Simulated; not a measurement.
# Tl3Y3Mn3, a composed functional: a self-consistent calculation at fixed positions

Program: an electronic-structure code (development build), plane waves with its own PAW datasets. The cell is a known structure type with other elements put in, then strained and with its atoms displaced. It was generated, and needn't be a real material.

## Input

Lengths are in Å, energies in eV and positions fractional. Keys for the starting density, mixing and convergence are left out.

```yaml
crystal:
  lattice:
    - [3.775368, 6.410685, 0.039195]
    - [-3.690322, 6.361584, -0.040358]
    - [0.048744, -0.000411, 4.498765]
  atoms:
    - { symbol: Tl, position: [0.339389, 0.334372, 0.516257] }
    - { symbol: Tl, position: [0.659485, 0.679217, 0.501312] }
    - { symbol: "Y", position: [0.571009, 0.439184, 0.997871] }
    - { symbol: "Y", position: [0.428996, 0.992495, 0.98396] }
    - { symbol: "Y", position: [0.000877, 0.559524, 0.982868] }
    - { symbol: Tl, position: [0.00489, 0.000744, 0.997996] }
    - { symbol: Mn, position: [0.257535, 0.753461, 0.5078] }
    - { symbol: Mn, position: [0.761074, 0.996924, 0.488725] }
    - { symbol: Mn, position: [0.014172, 0.229908, 0.51833] }
kpoints:
  mp_grid: { grid: [3, 3, 4], shift: [0.0, 0.0, 0.0] }
magnetization:
  spin_polarized: false
scf:
  occupations: { method: gaussian, width: 0.1531 }
  lower_state_search: "off"
hamiltonian:
  pseudopotentials: { kind: paw }
  xc: { exchange: { rpw86: 0.47, pbe: 0.53 }, correlation: pbesol }
basis:
  ecutwfc: 420
```

## Result

- Free energy: -57859.1790 eV per cell, -6428.7977 eV per atom (its zero depends on the PAW datasets)
- Energy extrapolated to zero smearing: -57859.0480 eV per cell
- Valence electrons: 117
- k-points at the start of the run: 19
- Spin: not polarised

Electrons near each atom are the smooth valence density's integral over a sphere (radii in Å: Tl 1.40, Y 1.40, Mn 1.40). The spheres may overlap, only waves up to 11 Å⁻¹ are summed, and the values aren't ionic charges.

| Atom | Electrons |
|---|---|
| Tl 1 | 11.53 |
| Tl 2 | 11.56 |
| Y 3 | 8.82 |
| Y 4 | 8.84 |
| Y 5 | 8.81 |
| Tl 6 | 11.44 |
| Mn 7 | 14.15 |
| Mn 8 | 14.10 |
| Mn 9 | 14.13 |

Long-wave Fourier components of the smooth valence density, as its integral over the cell times exp(-iG·r), in electrons:

| h k l | d, Å | Re | Im |
|---|---|---|---|
| 1 0 0 | 6.482 | 5.89 | -1.68 |
| 0 1 0 | 6.407 | 8.70 | 1.13 |
| 1 1 0 | 6.386 | 7.67 | -2.44 |
| 0 0 1 | 4.498 | -24.8 | 4.07 |
| 1 -1 0 | 3.732 | 9.52 | 14.4 |
| 1 0 1 | 3.728 | 2.96 | 1.68 |
| 2 1 0 | 3.719 | 3.84 | -12.3 |
| 0 1 -1 | 3.714 | -3.76 | 0.55 |
| 1 1 -1 | 3.678 | -2.64 | -0.01 |
| 1 2 0 | 3.677 | 8.04 | 9.96 |
| 1 1 1 | 3.677 | 0.53 | -1.79 |
| 1 0 -1 | 3.664 | -2.02 | -0.12 |
| 0 1 1 | 3.650 | -1.37 | -1.62 |
| 2 0 0 | 3.241 | 2.94 | 0.06 |

This state isn't known to be the ground state.
